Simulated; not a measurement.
# Ag3BO3, a composed functional: a self-consistent calculation at fixed positions

Program: an electronic-structure code (development build), plane waves with its own PAW datasets. The cell is a slab in vacuum. It was generated, and needn't be a real material.

## Input

Lengths are in Å, energies in eV and positions fractional. Keys for the starting density, mixing and convergence are left out.

```yaml
crystal:
  lattice:
    - [6.158291, 0.0, 0.0]
    - [-2.620155, 5.343482, 0.0]
    - [0.0, 0.0, 18.97439217]
  atoms:
    - { symbol: Ag, position: [0.642238, 0.622966, 0.52758684] }
    - { symbol: Ag, position: [0.533145, 0.041324, 0.44797219] }
    - { symbol: Ag, position: [0.032756, 0.540095, 0.45325255] }
    - { symbol: B, position: [0.139619, 0.132035, 0.52869724] }
    - { symbol: O, position: [0.984724, 0.242643, 0.53018201] }
    - { symbol: O, position: [0.030983, 0.881903, 0.55202781] }
    - { symbol: O, position: [0.385089, 0.237496, 0.51049876] }
kpoints:
  mp_grid: { grid: [3, 4, 1], shift: [0.5, 0.5, 0.0] }
magnetization:
  spin_polarized: false
scf:
  occupations: { method: fermi_dirac }
  lower_state_search: "off"
hamiltonian:
  pseudopotentials: { kind: paw }
  xc: { exchange: { rpw86: 0.57, slater: 0.43 }, correlation: pbe }
efield:
  axis: 3
  dipole_correction: true
  amplitude: -0.193
basis:
  ecutwfc: 420
```

## Result

- Free energy: -24444.5626 eV per cell, -3492.0804 eV per atom (its zero depends on the PAW datasets)
- Energy extrapolated to zero smearing: -24444.5243 eV per cell
- Valence electrons: 78
- k-points at the start of the run: 6
- Spin: not polarised

Electrons near each atom are the smooth valence density's integral over a sphere (radii in Å: Ag 1.40, B 1.15, O 0.95). The spheres may overlap, only waves up to 11 Å⁻¹ are summed, and the values aren't ionic charges.

| Atom | Electrons |
|---|---|
| Ag 1 | 17.85 |
| Ag 2 | 17.83 |
| Ag 3 | 17.81 |
| B 4 | 5.07 |
| O 5 | 5.69 |
| O 6 | 5.65 |
| O 7 | 5.75 |

Long-wave Fourier components of the smooth valence density, as its integral over the cell times exp(-iG·r), in electrons:

| h k l | d, Å | Re | Im |
|---|---|---|---|
| 0 0 1 | 18.974 | -74.6 | -4.11 |
| 0 0 2 | 9.487 | 64.9 | 7.24 |
| 0 0 3 | 6.325 | -50.8 | -8.70 |
| 1 0 0 | 5.529 | -2.00 | 7.01 |
| 0 1 0 | 5.343 | -5.53 | 2.41 |
| 1 0 1 | 5.309 | 0.78 | -5.24 |
| 1 0 -1 | 5.309 | 3.40 | -8.38 |
| 0 1 1 | 5.143 | 4.05 | -3.00 |
| 0 1 -1 | 5.143 | 7.38 | -1.41 |
| 1 -1 0 | 5.135 | -8.02 | -6.98 |
| 1 -1 1 | 4.956 | 7.42 | 20.7 |
| 1 -1 -1 | 4.956 | 6.29 | -7.35 |
| 1 0 2 | 4.777 | 0.23 | 3.51 |
| 1 0 -2 | 4.777 | -4.90 | 8.95 |

This state isn't known to be the ground state.
